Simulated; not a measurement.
# Cl2Ag4S4P, a composed functional: a self-consistent calculation at fixed positions

Program: an electronic-structure code (development build), plane waves with its own PAW datasets. The cell is a crystal's, with a point defect. It was generated, and needn't be a real material.

## Input

Lengths are in Å, energies in eV and positions fractional. Keys for the starting density, mixing and convergence are left out.

```yaml
crystal:
  lattice:
    - [-7.489163, -0.058803, -0.107783]
    - [0.091039, 0.071106, 6.226672]
    - [0.089738, 5.699613, 3.176642]
  atoms:
    - { symbol: Cl, position: [0.495864, 0.308162, 0.640203] }
    - { symbol: Cl, position: [0.489181, 0.976953, 0.340221] }
    - { symbol: Ag, position: [0.230102, 0.071877, 0.660373] }
    - { symbol: Ag, position: [0.213138, 0.696527, 0.352681] }
    - { symbol: Ag, position: [0.769489, 0.091939, 0.599054] }
    - { symbol: S, position: [0.975985, 0.072104, 0.311598] }
    - { symbol: S, position: [0.990063, 0.391604, 0.721189] }
    - { symbol: Ag, position: [0.539362, 0.433314, 0.988933] }
    - { symbol: S, position: [0.777547, 0.648256, 0.99541] }
    - { symbol: S, position: [0.222009, 0.659159, 0.977846] }
    - { symbol: P, position: [0.004032, 0.457731, 0.978766] }
kpoints:
  mp_grid: { grid: [3, 4, 3], shift: [0.0, 0.0, 0.5] }
magnetization:
  spin_polarized: false
scf:
  occupations: { method: fermi_dirac, width: 0.0117 }
  lower_state_search: "off"
hamiltonian:
  pseudopotentials: { kind: paw }
  xc: { exchange: r2scan, correlation: pbe }
basis:
  ecutwfc: 500
```

## Result

- Free energy: -36966.7374 eV per cell, -3360.6125 eV per atom (its zero depends on the PAW datasets)
- Energy extrapolated to zero smearing: -36966.7347 eV per cell
- Valence electrons: 119
- k-points at the start of the run: 19
- Spin: not polarised

Electrons near each atom are the smooth valence density's integral over a sphere (radii in Å: Cl 1.28, Ag 1.40, S 1.32, P 1.39). The spheres may overlap, only waves up to 11 Å⁻¹ are summed, and the values aren't ionic charges.

| Atom | Electrons |
|---|---|
| Cl 1 | 6.27 |
| Cl 2 | 6.20 |
| Ag 3 | 18.02 |
| Ag 4 | 17.85 |
| Ag 5 | 17.87 |
| S 6 | 5.21 |
| S 7 | 5.57 |
| Ag 8 | 18.06 |
| S 9 | 5.50 |
| S 10 | 5.58 |
| P 11 | 5.41 |

Long-wave Fourier components of the smooth valence density, as its integral over the cell times exp(-iG·r), in electrons:

| h k l | d, Å | Re | Im |
|---|---|---|---|
| 1 0 0 | 7.486 | -4.94 | -12.3 |
| 0 0 1 | 5.662 | -12.4 | 12.7 |
| 0 1 1 | 5.506 | -12.7 | 15.2 |
| 0 1 0 | 5.404 | 3.77 | -10.0 |
| 1 0 -1 | 4.549 | -3.85 | 8.56 |
| 1 -1 -1 | 4.507 | 11.1 | -29.0 |
| 1 0 1 | 4.484 | -19.2 | 8.68 |
| 1 -1 0 | 4.419 | -8.37 | -7.32 |
| 1 1 1 | 4.368 | 7.93 | -14.1 |
| 1 1 0 | 4.345 | 27.2 | 8.08 |
| 2 0 0 | 3.743 | -16.6 | -11.2 |
| 0 1 2 | 3.260 | -46.6 | -22.2 |
| 0 1 -1 | 3.196 | -54.4 | -6.68 |
| 2 0 -1 | 3.144 | 28.7 | 3.72 |

This state isn't known to be the ground state.
